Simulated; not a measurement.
# Nd14, PBE: a self-consistent calculation at fixed positions

Program: an electronic-structure code (development build), plane waves with its own PAW datasets. The cell is a slab in vacuum. It was generated, and needn't be a real material.

## Input

Lengths are in Å, energies in eV and positions fractional. Keys for the starting density, mixing and convergence are left out.

```yaml
crystal:
  lattice:
    - [6.074114, 0.0, 0.0]
    - [-0.052249, 3.826764, 0.0]
    - [0.0, 0.0, 37.60541794]
  atoms:
    - { symbol: Nd, position: [0.235017, 0.473196, 0.22603126] }
    - { symbol: Nd, position: [0.283325, 0.931495, 0.30735037] }
    - { symbol: Nd, position: [0.287427, 0.36202, 0.40048581] }
    - { symbol: Nd, position: [0.307783, 0.957887, 0.4826576] }
    - { symbol: Nd, position: [0.333736, 0.392452, 0.57426955] }
    - { symbol: Nd, position: [0.332653, 0.864413, 0.65649202] }
    - { symbol: Nd, position: [0.34777, 0.353999, 0.74460776] }
    - { symbol: Nd, position: [0.749835, 0.013719, 0.25048483] }
    - { symbol: Nd, position: [0.766036, 0.452581, 0.34115564] }
    - { symbol: Nd, position: [0.775998, 0.95745, 0.42201462] }
    - { symbol: Nd, position: [0.81628, 0.460358, 0.509385] }
    - { symbol: Nd, position: [0.821352, 0.891361, 0.60049706] }
    - { symbol: Nd, position: [0.808323, 0.361216, 0.68838323] }
    - { symbol: Nd, position: [0.848684, 0.81025, 0.77396874] }
kpoints:
  mp_grid: { grid: [3, 5, 1], shift: [0.0, 0.5, 0.0] }
magnetization:
  spin_polarized: false
scf:
  occupations: { method: fermi_dirac }
  lower_state_search: "off"
hamiltonian:
  pseudopotentials: { kind: paw }
  xc: pbe
efield:
  axis: 3
  dipole_correction: true
basis:
  ecutwfc: 420
```

## Result

- Free energy: -102606.5929 eV per cell, -7329.0423 eV per atom (its zero depends on the PAW datasets)
- Energy extrapolated to zero smearing: -102602.3116 eV per cell
- Valence electrons: 196
- k-points at the start of the run: 8
- Spin: not polarised

Electrons near each atom are the smooth valence density's integral over a sphere (radii in Å: Nd 1.40). The spheres may overlap, only waves up to 11 Å⁻¹ are summed, and the values aren't ionic charges.

| Atom | Electrons |
|---|---|
| Nd 1 | 11.52 |
| Nd 2 | 11.50 |
| Nd 3 | 11.52 |
| Nd 4 | 11.51 |
| Nd 5 | 11.50 |
| Nd 6 | 11.51 |
| Nd 7 | 11.50 |
| Nd 8 | 11.50 |
| Nd 9 | 11.50 |
| Nd 10 | 11.53 |
| Nd 11 | 11.49 |
| Nd 12 | 11.50 |
| Nd 13 | 11.51 |
| Nd 14 | 11.50 |

Long-wave Fourier components of the smooth valence density, as its integral over the cell times exp(-iG·r), in electrons:

| h k l | d, Å | Re | Im |
|---|---|---|---|
| 0 0 1 | 37.605 | -96.8 | -1.17 |
| 0 0 2 | 18.803 | -33.3 | 0.12 |
| 0 0 3 | 12.535 | 19.0 | -0.53 |
| 0 0 4 | 9.401 | 25.8 | 3.45 |
| 0 0 5 | 7.521 | 5.25 | -4.10 |
| 0 0 6 | 6.268 | -22.0 | 1.83 |
| 1 0 0 | 6.074 | -2.82 | 1.30 |
| 1 0 1 | 5.996 | -2.37 | -0.09 |
| 1 0 -1 | 5.996 | 10.8 | -1.93 |
| 1 0 2 | 5.779 | -5.83 | 1.09 |
| 1 0 -2 | 5.779 | 3.36 | -1.58 |
| 1 0 3 | 5.466 | 0.41 | 1.14 |
| 1 0 -3 | 5.466 | -11.5 | 2.30 |
| 0 0 7 | 5.372 | -12.0 | -1.09 |

This state isn't known to be the ground state.
